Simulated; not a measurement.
# Ir2P4, a composed functional: a self-consistent calculation at fixed positions

Program: an electronic-structure code (development build), plane waves with its own PAW datasets. The cell is a known structure type with other elements put in, at an estimated volume. It was generated, and needn't be a real material.

## Input

Lengths are in Å, energies in eV and positions fractional. Keys for the starting density, mixing and convergence are left out.

```yaml
crystal:
  lattice:
    - [5.18443605, 0.0, 0.0]
    - [0.0, 5.99850699, 0.0]
    - [0.0, 0.0, 2.96591827]
  atoms:
    - { symbol: Ir, position: [0.0, 0.0, 0.0] }
    - { symbol: Ir, position: [0.5, 0.5, 0.5] }
    - { symbol: P, position: [0.1634, 0.3723, 0.0] }
    - { symbol: P, position: [0.8366, 0.6277, 0.0] }
    - { symbol: P, position: [0.6634, 0.1277, 0.5] }
    - { symbol: P, position: [0.3366, 0.8723, 0.5] }
kpoints:
  mp_grid: { grid: [2, 2, 4], shift: [0, 0, 0] }
magnetization:
  spin_polarized: false
scf:
  occupations: { method: fermi_dirac }
hamiltonian:
  pseudopotentials: { kind: paw }
  xc:
    exchange: pbe
    correlation: pbe
    exx: { coeff: 0.325, omega: 0.32 }
basis:
  ecutwfc: 420
```

## Result

The hybrid ran on the mesh above. Its free energy and density were then corrected to a 4×3×6 mesh, by adding the change that a PBE run showed between the two meshes.

- Free energy: -26903.9212 eV per cell, -4483.9869 eV per atom (its zero depends on the PAW datasets)
- Valence electrons: 54
- k-points at the start of the run: 12
- Spin: not polarised

Electrons near each atom are the smooth valence density's integral over a sphere (radii in Å: Ir 1.40, P 1.39). The spheres may overlap, only waves up to 11 Å⁻¹ are summed, and the values aren't ionic charges.

| Atom | Electrons |
|---|---|
| Ir 1 | 16.36 |
| Ir 2 | 16.36 |
| P 3 | 4.85 |
| P 4 | 4.85 |
| P 5 | 4.85 |
| P 6 | 4.85 |

Long-wave Fourier components of the smooth valence density, as the integral over the cell of the density times exp(-iG·r), in electrons:

| h k l | d, Å | Re | Im |
|---|---|---|---|
| 1 1 0 | 3.922 | 20.7 | 0.00 |
| 1 -1 0 | 3.922 | 20.7 | 0.00 |
| 0 2 0 | 2.999 | 19.6 | 0.00 |
| 0 1 1 | 2.659 | 13.9 | 0.00 |
| 0 1 -1 | 2.659 | 13.9 | 0.00 |
| 1 2 0 | 2.596 | 3.89 | 0.00 |
| 1 -2 0 | 2.596 | -3.89 | 0.00 |
| 2 0 0 | 2.592 | 14.7 | 0.00 |
| 1 0 1 | 2.574 | 19.2 | 0.00 |
| 1 0 -1 | 2.574 | 19.2 | 0.00 |
| 2 1 0 | 2.380 | -2.22 | 0.00 |
| 2 -1 0 | 2.380 | 2.22 | 0.00 |
| 1 1 1 | 2.366 | -2.02 | 0.00 |
| 1 1 -1 | 2.366 | -2.02 | 0.00 |

This state isn't known to be the ground state.
